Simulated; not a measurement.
# O4TbTl2I, r2SCAN: a self-consistent calculation at fixed positions

Program: an electronic-structure code (development build), plane waves with its own PAW datasets. The cell is a known structure type with other elements put in, at an estimated volume. It was generated, and needn't be a real material.

## Input

Lengths are in Å, energies in eV and positions fractional. Keys for the starting density, mixing and convergence are left out.

```yaml
crystal:
  lattice:
    - [3.861203, 0.0, 0.0]
    - [0.0, 3.861203, 0.0]
    - [0.0, 0.0, 9.445316]
  atoms:
    - { symbol: O, position: [0.5, 0.0, 0.855] }
    - { symbol: O, position: [0.0, 0.5, 0.855] }
    - { symbol: O, position: [0.5, 0.0, 0.145] }
    - { symbol: O, position: [0.0, 0.5, 0.145] }
    - { symbol: Tb, position: [0.0, 0.0, 0.0] }
    - { symbol: Tl, position: [0.5, 0.5, 0.7403] }
    - { symbol: Tl, position: [0.5, 0.5, 0.2597] }
    - { symbol: I, position: [0.0, 0.0, 0.5] }
kpoints:
  mp_grid: { grid: [5, 5, 2], shift: [0.0, 0.0, 0.0] }
magnetization:
  spin_polarized: false
scf:
  occupations: { method: fermi_dirac }
  lower_state_search: standard
hamiltonian:
  pseudopotentials: { kind: paw }
  xc: r2scan
basis:
  ecutwfc: 500
```

## Result

- Free energy: -42671.6168 eV per cell, -5333.9521 eV per atom (its zero depends on the PAW datasets)
- Energy extrapolated to zero smearing: -42671.5754 eV per cell
- Valence electrons: 86
- k-points at the start of the run: 26 (the crystal's symmetry wasn't imposed)
- Spin: not polarised

Electrons near each atom are the smooth valence density's integral over a sphere (radii in Å: O 0.95, Tb 1.40, Tl 1.40, I 1.40). The spheres may overlap, only waves up to 11 Å⁻¹ are summed, and the values aren't ionic charges.

| Atom | Electrons |
|---|---|
| O 1 | 5.67 |
| O 2 | 5.67 |
| O 3 | 5.67 |
| O 4 | 5.67 |
| Tb 5 | 16.81 |
| Tl 6 | 11.24 |
| Tl 7 | 11.24 |
| I 8 | 15.07 |

Long-wave Fourier components of the smooth valence density, as its integral over the cell times exp(-iG·r), in electrons:

| h k l | d, Å | Re | Im |
|---|---|---|---|
| 0 0 1 | 9.445 | 14.7 | 0.00 |
| 0 0 2 | 4.723 | 3.74 | 0.00 |
| 0 1 0 | 3.861 | 8.78 | 0.00 |
| 1 0 0 | 3.861 | 8.78 | 0.00 |
| 0 1 1 | 3.574 | 2.49 | 0.00 |
| 0 1 -1 | 3.574 | 2.49 | 0.00 |
| 1 0 1 | 3.574 | 2.48 | 0.00 |
| 1 0 -1 | 3.574 | 2.48 | 0.00 |
| 0 0 3 | 3.148 | -13.1 | 0.00 |
| 0 1 2 | 2.989 | 35.2 | 0.00 |
| 0 1 -2 | 2.989 | 35.2 | 0.00 |
| 1 0 2 | 2.989 | 35.2 | 0.00 |
| 1 0 -2 | 2.989 | 35.2 | 0.00 |
| 1 1 0 | 2.730 | 15.4 | 0.00 |

This state isn't known to be the ground state.
